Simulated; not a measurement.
# Ti, a composed functional: a self-consistent calculation at fixed positions

Program: an electronic-structure code (development build), plane waves with its own PAW datasets. The system is an isolated atom, molecule or cluster in a periodic box.

## Input

Lengths are in Å, energies in eV and positions fractional. Keys for the starting density, mixing and convergence are left out.

```yaml
crystal:
  lattice:
    - [8.889172, 0.0, 0.0]
    - [0.0, 8.889172, 0.0]
    - [0.0, 0.0, 8.889172]
  atoms:
    - { symbol: Ti, position: [0.5, 0.5, 0.5], spin: 1.4 }
  symmetry: { detect: false, time_reversal: true }
kpoints:
  mp_grid: { grid: [1, 1, 1], shift: [0, 0, 0] }
magnetization:
  spin_polarized: true
scf:
  occupations: { method: fermi_dirac }
hamiltonian:
  pseudopotentials: { kind: paw }
  xc:
    exchange: hjs_pbesol
    correlation: pbesol
    exx: { coeff: 0.191, omega: 0.254 }
basis:
  ecutwfc: 420
```

## Result

- Free energy: -2474.2603 eV per cell, -2474.2603 eV per atom (its zero depends on the PAW datasets)
- Valence electrons: 12
- k-points at the start of the run: 1
- Spin: collinear
- Total spin moment of the cell: about 4.0 μB

Electrons near each atom are the smooth valence density's integral over a sphere (radii in Å: Ti 1.40). The spheres may overlap, only waves up to 11 Å⁻¹ are summed, and the values aren't ionic charges. The spin moments are the program's own, from other spheres that don't overlap.

| Atom | Electrons | Spin moment, μB |
|---|---|---|
| Ti 1 | 10.62 | 3.97 |

Long-wave Fourier components of the smooth valence density, as its integral over the cell times exp(-iG·r), in electrons:

| h k l | d, Å | Re | Im |
|---|---|---|---|
| 0 0 1 | 8.889 | -11.1 | 0.00 |
| 0 1 0 | 8.889 | -11.1 | 0.00 |
| 1 0 0 | 8.889 | -11.1 | 0.00 |
| 0 1 1 | 6.286 | 10.4 | 0.00 |
| 0 1 -1 | 6.286 | 10.4 | 0.00 |
| 1 0 1 | 6.286 | 10.4 | 0.00 |
| 1 0 -1 | 6.286 | 10.4 | 0.00 |
| 1 1 0 | 6.286 | 10.4 | 0.00 |
| 1 -1 0 | 6.286 | 10.4 | 0.00 |
| 1 1 1 | 5.132 | -9.80 | 0.00 |
| 1 1 -1 | 5.132 | -9.80 | 0.00 |
| 1 -1 1 | 5.132 | -9.84 | 0.00 |
| 1 -1 -1 | 5.132 | -9.80 | 0.00 |
| 0 0 2 | 4.445 | 9.34 | 0.00 |

This state isn't known to be the ground state.
